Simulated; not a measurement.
# Fe4As4Se3S, r2SCAN: a self-consistent calculation at fixed positions

Program: an electronic-structure code (development build), plane waves with its own PAW datasets. The cell is a crystal's, with a point defect. It was generated, and needn't be a real material.

## Input

Lengths are in Å, energies in eV and positions fractional. Keys for the starting density, mixing and convergence are left out.

```yaml
crystal:
  lattice:
    - [5.563205, 0.010576, -0.163978]
    - [0.010449, 6.001991, -0.1399]
    - [-2.277074, -0.136003, 5.645152]
  atoms:
    - { symbol: Fe, position: [0.282906, 0.994397, 0.312958] }
    - { symbol: Fe, position: [0.74637, 0.001382, 0.741566] }
    - { symbol: Fe, position: [0.261954, 0.508241, 0.756625] }
    - { symbol: Fe, position: [0.773726, 0.530452, 0.194736] }
    - { symbol: As, position: [0.183846, 0.379188, 0.384901] }
    - { symbol: As, position: [0.8517, 0.617062, 0.664419] }
    - { symbol: As, position: [0.188009, 0.114679, 0.887444] }
    - { symbol: As, position: [0.850227, 0.861327, 0.149667] }
    - { symbol: Se, position: [0.355326, 0.631398, 0.19353] }
    - { symbol: Se, position: [0.657216, 0.371165, 0.847604] }
    - { symbol: Se, position: [0.333908, 0.86511, 0.690537] }
    - { symbol: S, position: [0.635478, 0.115927, 0.364425] }
kpoints:
  mp_grid: { grid: [4, 3, 3], shift: [0.5, 0.5, 0.5] }
magnetization:
  spin_polarized: false
scf:
  occupations: { method: gaussian, width: 0.0153 }
  lower_state_search: "off"
hamiltonian:
  pseudopotentials: { kind: paw }
  xc: r2scan
basis:
  ecutwfc: 500
```

## Result

- Free energy: -54740.9508 eV per cell, -4561.7459 eV per atom (its zero depends on the PAW datasets)
- Energy extrapolated to zero smearing: -54740.9507 eV per cell
- Valence electrons: 178
- k-points at the start of the run: 18
- Spin: not polarised

Electrons near each atom are the smooth valence density's integral over a sphere (radii in Å: Fe 1.40, As 1.40, Se 1.40, S 1.32). The spheres may overlap, only waves up to 11 Å⁻¹ are summed, and the values aren't ionic charges.

| Atom | Electrons |
|---|---|
| Fe 1 | 16.52 |
| Fe 2 | 16.20 |
| Fe 3 | 16.53 |
| Fe 4 | 16.50 |
| As 5 | 14.42 |
| As 6 | 14.26 |
| As 7 | 14.32 |
| As 8 | 14.43 |
| Se 9 | 15.23 |
| Se 10 | 15.56 |
| Se 11 | 15.48 |
| S 12 | 5.61 |

Long-wave Fourier components of the smooth valence density, as its integral over the cell times exp(-iG·r), in electrons:

| h k l | d, Å | Re | Im |
|---|---|---|---|
| 0 1 0 | 5.997 | -7.14 | 12.7 |
| 0 0 1 | 5.571 | 5.08 | 10.3 |
| 1 0 0 | 5.098 | -2.70 | -10.5 |
| 1 0 -1 | 4.854 | 5.39 | 17.1 |
| 0 1 -1 | 4.180 | -9.57 | -6.08 |
| 0 1 1 | 3.990 | 6.33 | 2.64 |
| 1 -1 0 | 3.913 | 3.68 | -6.36 |
| 1 1 0 | 3.856 | -5.09 | -5.98 |
| 1 1 -1 | 3.823 | 30.2 | -8.97 |
| 1 -1 -1 | 3.725 | 21.6 | 3.37 |
| 1 0 1 | 3.179 | -6.30 | 9.55 |
| 1 0 -2 | 3.004 | -18.9 | 5.63 |
| 0 2 0 | 2.998 | 43.7 | 3.23 |
| 1 -1 1 | 2.851 | 9.00 | -16.1 |

This state isn't known to be the ground state.
